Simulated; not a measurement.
# CuO6TeBa2, PBE +U: a self-consistent calculation at fixed positions

Program: an electronic-structure code (development build), plane waves with its own PAW datasets. The cell is strained, with displaced atoms. It was generated, and needn't be a real material.

## Input

Lengths are in Å, energies in eV and positions fractional. Keys for the starting density, mixing and convergence are left out.

```yaml
crystal:
  lattice:
    - [-0.02624, 5.851484, -0.052135]
    - [5.443377, -0.02624, 0.054468]
    - [2.666465, 2.952922, -4.365967]
  atoms:
    - { symbol: Cu, position: [0.033696, 0.041372, 0.97987] }
    - { symbol: O, position: [0.251834, 0.277315, 0.996408] }
    - { symbol: O, position: [0.263636, 0.76899, 0.015747] }
    - { symbol: O, position: [0.752589, 0.774994, 0.978985] }
    - { symbol: O, position: [0.732188, 0.237361, 0.0306] }
    - { symbol: Te, position: [0.523493, 0.518875, 0.951785] }
    - { symbol: O, position: [0.304201, 0.274218, 0.43195] }
    - { symbol: O, position: [0.707352, 0.727482, 0.577645] }
    - { symbol: Ba, position: [0.758818, 0.236635, 0.49476] }
    - { symbol: Ba, position: [0.255875, 0.727885, 0.505488] }
kpoints:
  mp_grid: { grid: [4, 4, 4], shift: [0.5, 0.5, 0.0] }
magnetization:
  spin_polarized: true
scf:
  occupations: { method: cold, width: 0.0873 }
hamiltonian:
  pseudopotentials: { kind: paw }
  xc: pbe
  hubbard:
    projectors: all-electron-ortho-atomic
    sites: [{ species: Cu, l: d, u_eff: 5.23 }]
basis:
  ecutwfc: 420
```

## Result

- Free energy: -28907.9185 eV per cell, -2890.7919 eV per atom (its zero depends on the PAW datasets)
- Energy extrapolated to zero smearing: -28907.9185 eV per cell
- Valence electrons: 91
- k-points at the start of the run: 32
- Spin: collinear
- Total spin moment of the cell: about 1.0 μB

Electrons near each atom are the smooth valence density's integral over a sphere (radii in Å: Cu 1.40, O 0.95, Te 1.40, Ba 1.40). The spheres may overlap, only waves up to 11 Å⁻¹ are summed, and the values aren't ionic charges. The spin moments are the program's own, from other spheres that don't overlap.

| Atom | Electrons | Spin moment, μB |
|---|---|---|
| Cu 1 | 18.71 | 0.58 |
| O 2 | 5.80 | 0.05 |
| O 3 | 5.67 | 0.07 |
| O 4 | 5.64 | 0.06 |
| O 5 | 5.67 | 0.08 |
| Te 6 | 15.67 | 0.00 |
| O 7 | 5.61 | 0.10 |
| O 8 | 6.00 | 0.01 |
| Ba 9 | 7.41 | 0.00 |
| Ba 10 | 7.41 | 0.00 |

Eigenvalues of the Hubbard occupation matrices (spin up; spin down):

- Cu 1 3d: 0.98 0.99 1.00 1.00 1.00; 0.44 0.98 1.00 1.00 1.00

Long-wave Fourier components of the smooth valence density, as its integral over the cell times exp(-iG·r), in electrons:

| h k l | d, Å | Re | Im |
|---|---|---|---|
| 1 0 1 | 4.901 | 2.03 | -3.06 |
| 1 0 0 | 4.821 | 0.02 | -1.67 |
| 0 1 0 | 4.660 | 3.16 | -2.86 |
| 0 1 1 | 4.579 | 1.15 | -4.14 |
| 0 0 1 | 4.366 | 27.5 | 5.10 |
| 1 -1 0 | 4.003 | 26.8 | 3.00 |
| 1 1 1 | 3.967 | 25.8 | -6.92 |
| 1 -1 1 | 2.990 | 20.8 | 7.49 |
| 1 1 0 | 2.939 | 19.8 | -6.59 |
| 1 1 2 | 2.933 | 20.6 | -1.30 |
| 2 0 1 | 2.925 | 20.3 | -5.03 |
| 1 -1 -1 | 2.912 | 21.9 | -5.99 |
| 0 2 1 | 2.721 | 18.6 | -0.22 |
| 1 0 2 | 2.625 | 9.72 | -3.60 |

This state isn't known to be the ground state.
